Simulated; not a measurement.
# ZnCa2In2, a composed functional: a self-consistent calculation at fixed positions

Program: an electronic-structure code (development build), plane waves with its own PAW datasets. The cell is a known structure type with other elements put in, at an estimated volume. It was generated, and needn't be a real material.

## Input

Lengths are in Å, energies in eV and positions fractional. Keys for the starting density, mixing and convergence are left out.

```yaml
crystal:
  lattice:
    - [0.0, 3.967291, 0.0]
    - [3.967291, 0.0, 0.0]
    - [1.983646, 1.983646, -7.006999]
  atoms:
    - { symbol: Zn, position: [0.0, 0.0, 0.0] }
    - { symbol: Ca, position: [0.336, 0.336, 0.328] }
    - { symbol: Ca, position: [0.664, 0.664, 0.672] }
    - { symbol: In, position: [0.1455, 0.1455, 0.709] }
    - { symbol: In, position: [0.8545, 0.8545, 0.291] }
kpoints:
  mp_grid: { grid: [5, 5, 3], shift: [0.0, 0.0, 0.0] }
magnetization:
  spin_polarized: false
scf:
  occupations: { method: methfessel_paxton, width: 0.0304 }
  lower_state_search: "off"
hamiltonian:
  pseudopotentials: { kind: paw }
  xc: { exchange: r2scan, correlation: pbe }
basis:
  ecutwfc: 500
```

## Result

- Free energy: -18185.1255 eV per cell, -3637.0251 eV per atom (its zero depends on the PAW datasets)
- Energy extrapolated to zero smearing: -18185.1254 eV per cell
- Valence electrons: 58
- k-points at the start of the run: 24
- Spin: not polarised

Electrons near each atom are the smooth valence density's integral over a sphere (radii in Å: Zn 1.40, Ca 1.40, In 1.40). The spheres may overlap, only waves up to 11 Å⁻¹ are summed, and the values aren't ionic charges.

| Atom | Electrons |
|---|---|
| Zn 1 | 12.19 |
| Ca 2 | 8.72 |
| Ca 3 | 8.72 |
| In 4 | 12.09 |
| In 5 | 12.09 |

Long-wave Fourier components of the smooth valence density, as its integral over the cell times exp(-iG·r), in electrons:

| h k l | d, Å | Re | Im |
|---|---|---|---|
| 0 0 1 | 7.007 | -3.06 | 0.00 |
| 0 1 1 | 3.817 | 13.8 | 0.00 |
| 1 0 1 | 3.817 | 13.8 | 0.00 |
| 0 1 0 | 3.817 | 13.8 | 0.00 |
| 1 0 0 | 3.817 | 13.8 | 0.00 |
| 0 0 2 | 3.503 | -12.7 | 0.00 |
| 0 1 2 | 3.024 | 5.74 | 0.00 |
| 0 1 -1 | 3.024 | 5.75 | 0.00 |
| 1 0 2 | 3.024 | 5.74 | 0.00 |
| 1 0 -1 | 3.024 | 5.75 | 0.00 |
| 1 1 1 | 2.805 | 32.7 | 0.00 |
| 1 -1 0 | 2.805 | 32.6 | 0.00 |
| 1 1 0 | 2.604 | -0.29 | 0.00 |
| 1 1 2 | 2.604 | -0.30 | 0.00 |

This state isn't known to be the ground state.
